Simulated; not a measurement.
# ZnGe, a composed functional: a self-consistent calculation at fixed positions

Program: an electronic-structure code (development build), plane waves with its own PAW datasets. The cell is a known structure type with other elements put in, at an estimated volume. It was generated, and needn't be a real material.

## Input

Lengths are in Å, energies in eV and positions fractional. Keys for the starting density, mixing and convergence are left out.

```yaml
crystal:
  lattice:
    - [3.099371, 0.0, 0.0]
    - [0.0, 3.099371, 0.0]
    - [0.0, 0.0, 3.099371]
  atoms:
    - { symbol: Zn, position: [0.5, 0.5, 0.5] }
    - { symbol: Ge, position: [0.0, 0.0, 0.0] }
kpoints:
  mp_grid: { grid: [4, 4, 4], shift: [0, 0, 0] }
magnetization:
  spin_polarized: false
scf:
  occupations: { method: fermi_dirac, width: 0.0878 }
hamiltonian:
  pseudopotentials: { kind: paw }
  xc:
    exchange: pbe
    correlation: pbe
    exx: { coeff: 0.35, omega: 0.178 }
basis:
  ecutwfc: 420
```

## Result

The hybrid ran on the mesh above. Its free energy and density were then corrected to a 6×6×6 mesh, by adding the change that a PBE run showed between the two meshes.

- Free energy: -7614.3318 eV per cell, -3807.1659 eV per atom (its zero depends on the PAW datasets)
- Valence electrons: 26
- k-points at the start of the run: 10
- Spin: not polarised

Electrons near each atom are the smooth valence density's integral over a sphere (radii in Å: Zn 1.40, Ge 1.40). The spheres may overlap, only waves up to 11 Å⁻¹ are summed, and the values aren't ionic charges.

| Atom | Electrons |
|---|---|
| Zn 1 | 11.39 |
| Ge 2 | 12.93 |

Long-wave Fourier components of the smooth valence density, as its integral over the cell times exp(-iG·r), in electrons:

| h k l | d, Å | Re | Im |
|---|---|---|---|
| 0 0 1 | 3.099 | 1.21 | 0.00 |
| 0 1 0 | 3.099 | 1.21 | 0.00 |
| 1 0 0 | 3.099 | 1.21 | 0.00 |
| 0 1 1 | 2.192 | 14.7 | 0.00 |
| 0 1 -1 | 2.192 | 14.7 | 0.00 |
| 1 0 1 | 2.192 | 14.7 | 0.00 |
| 1 0 -1 | 2.192 | 14.7 | 0.00 |
| 1 1 0 | 2.192 | 14.7 | 0.00 |
| 1 -1 0 | 2.192 | 14.7 | 0.00 |
| 1 1 1 | 1.789 | 0.82 | 0.00 |
| 1 1 -1 | 1.789 | 0.82 | 0.00 |
| 1 -1 1 | 1.789 | 0.82 | 0.00 |
| 1 -1 -1 | 1.789 | 0.82 | 0.00 |
| 0 0 2 | 1.550 | 10.9 | 0.00 |

This state isn't known to be the ground state.
